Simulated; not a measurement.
# SiTm2, PBE: a self-consistent calculation at fixed positions

Program: an electronic-structure code (development build), plane waves with its own PAW datasets. The cell is a known structure type with other elements put in, at an estimated volume. It was generated, and needn't be a real material.

## Input

Lengths are in Å, energies in eV and positions fractional. Keys for the starting density, mixing and convergence are left out.

```yaml
crystal:
  lattice:
    - [1.75104916, 3.03290205, 0.0]
    - [-1.75104916, 3.03290205, 0.0]
    - [0.0, 0.0, 5.75768696]
  atoms:
    - { symbol: Si, position: [0.0, 0.0, 0.0] }
    - { symbol: Tm, position: [0.33333, 0.33334, 0.25] }
    - { symbol: Tm, position: [0.66667, 0.66666, 0.75] }
kpoints:
  mp_grid: { grid: [6, 6, 3], shift: [0.0, 0.0, 0.0] }
magnetization:
  spin_polarized: true
scf:
  occupations: { method: fermi_dirac }
hamiltonian:
  pseudopotentials: { kind: paw }
  xc: pbe
basis:
  ecutwfc: 420
```

## Result

- Free energy: -26457.0821 eV per cell, -8819.0274 eV per atom (its zero depends on the PAW datasets)
- Energy extrapolated to zero smearing: -26456.8805 eV per cell
- Valence electrons: 50
- k-points at the start of the run: 56 (the crystal's symmetry wasn't imposed)
- Spin: collinear
- Total spin moment of the cell: about 0.0 μB

Electrons near each atom are the smooth valence density's integral over a sphere (radii in Å: Si 1.40, Tm 1.40). The spheres may overlap, only waves up to 11 Å⁻¹ are summed, and the values aren't ionic charges. The spin moments are the program's own, from other spheres that don't overlap.

| Atom | Electrons | Spin moment, μB |
|---|---|---|
| Si 1 | 4.10 | 0.00 |
| Tm 2 | 21.23 | -1.35 |
| Tm 3 | 21.23 | 1.35 |

Long-wave Fourier components of the smooth valence density, as its integral over the cell times exp(-iG·r), in electrons:

| h k l | d, Å | Re | Im |
|---|---|---|---|
| 0 0 1 | 5.758 | 3.10 | 0.00 |
| 0 1 0 | 3.033 | -14.5 | 0.00 |
| 1 0 0 | 3.033 | -14.5 | 0.00 |
| 1 1 0 | 3.033 | -14.5 | 0.00 |
| 0 0 2 | 2.879 | -29.8 | 0.00 |
| 0 1 1 | 2.683 | -24.7 | 0.00 |
| 0 1 -1 | 2.683 | 26.1 | 0.00 |
| 1 0 1 | 2.683 | -24.7 | 0.00 |
| 1 0 -1 | 2.683 | 26.1 | 0.00 |
| 1 1 1 | 2.683 | 26.1 | 0.00 |
| 1 1 -1 | 2.683 | -24.7 | 0.00 |
| 0 1 2 | 2.088 | 12.2 | 0.00 |
| 0 1 -2 | 2.088 | 12.0 | 0.00 |
| 1 0 2 | 2.088 | 12.2 | 0.00 |

This state isn't known to be the ground state. An open f shell has many self-consistent states, and a run often ends in a higher one.
